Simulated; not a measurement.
# CaB6, PBE: a self-consistent calculation at fixed positions

Program: an electronic-structure code (development build), plane waves with its own PAW datasets. The cell is a known structure type with other elements put in, at an estimated volume. It was generated, and needn't be a real material.

## Input

Lengths are in Å, energies in eV and positions fractional. Keys for the starting density, mixing and convergence are left out.

```yaml
crystal:
  lattice:
    - [4.037578, 0.0, 0.0]
    - [0.0, 4.037578, 0.0]
    - [0.0, 0.0, 4.037578]
  atoms:
    - { symbol: Ca, position: [0.5, 0.5, 0.5] }
    - { symbol: B, position: [0.0, 0.0, 0.2989] }
    - { symbol: B, position: [0.0, 0.0, 0.7011] }
    - { symbol: B, position: [0.2989, 0.0, 0.0] }
    - { symbol: B, position: [0.7011, 0.0, 0.0] }
    - { symbol: B, position: [0.0, 0.2989, 0.0] }
    - { symbol: B, position: [0.0, 0.7011, 0.0] }
kpoints:
  mp_grid: { grid: [5, 5, 5], shift: [0.0, 0.0, 0.0] }
magnetization:
  spin_polarized: false
scf:
  occupations: { method: fermi_dirac }
  lower_state_search: "off"
hamiltonian:
  pseudopotentials: { kind: paw }
  xc: pbe
basis:
  ecutwfc: 420
```

## Result

- Free energy: -2754.9856 eV per cell, -393.5694 eV per atom (its zero depends on the PAW datasets)
- Energy extrapolated to zero smearing: -2754.9774 eV per cell
- Valence electrons: 28
- k-points at the start of the run: 10
- Spin: not polarised

Electrons near each atom are the smooth valence density's integral over a sphere (radii in Å: Ca 1.40, B 1.15). The spheres may overlap, only waves up to 11 Å⁻¹ are summed, and the values aren't ionic charges.

| Atom | Electrons |
|---|---|
| Ca 1 | 8.42 |
| B 2 | 3.79 |
| B 3 | 3.79 |
| B 4 | 3.79 |
| B 5 | 3.79 |
| B 6 | 3.79 |
| B 7 | 3.79 |

Long-wave Fourier components of the smooth valence density, as its integral over the cell times exp(-iG·r), in electrons:

| h k l | d, Å | Re | Im |
|---|---|---|---|
| 0 0 1 | 4.038 | -0.02 | 0.00 |
| 0 1 0 | 4.038 | -0.02 | 0.00 |
| 1 0 0 | 4.038 | -0.02 | 0.00 |
| 0 1 1 | 2.855 | 6.39 | 0.00 |
| 0 1 -1 | 2.855 | 6.39 | 0.00 |
| 1 0 1 | 2.855 | 6.39 | 0.00 |
| 1 0 -1 | 2.855 | 6.39 | 0.00 |
| 1 1 0 | 2.855 | 6.39 | 0.00 |
| 1 -1 0 | 2.855 | 6.39 | 0.00 |
| 1 1 1 | 2.331 | -6.10 | 0.00 |
| 1 1 -1 | 2.331 | -6.10 | 0.00 |
| 1 -1 1 | 2.331 | -6.10 | 0.00 |
| 1 -1 -1 | 2.331 | -6.10 | 0.00 |
| 0 0 2 | 2.019 | 5.00 | 0.00 |

This state isn't known to be the ground state.
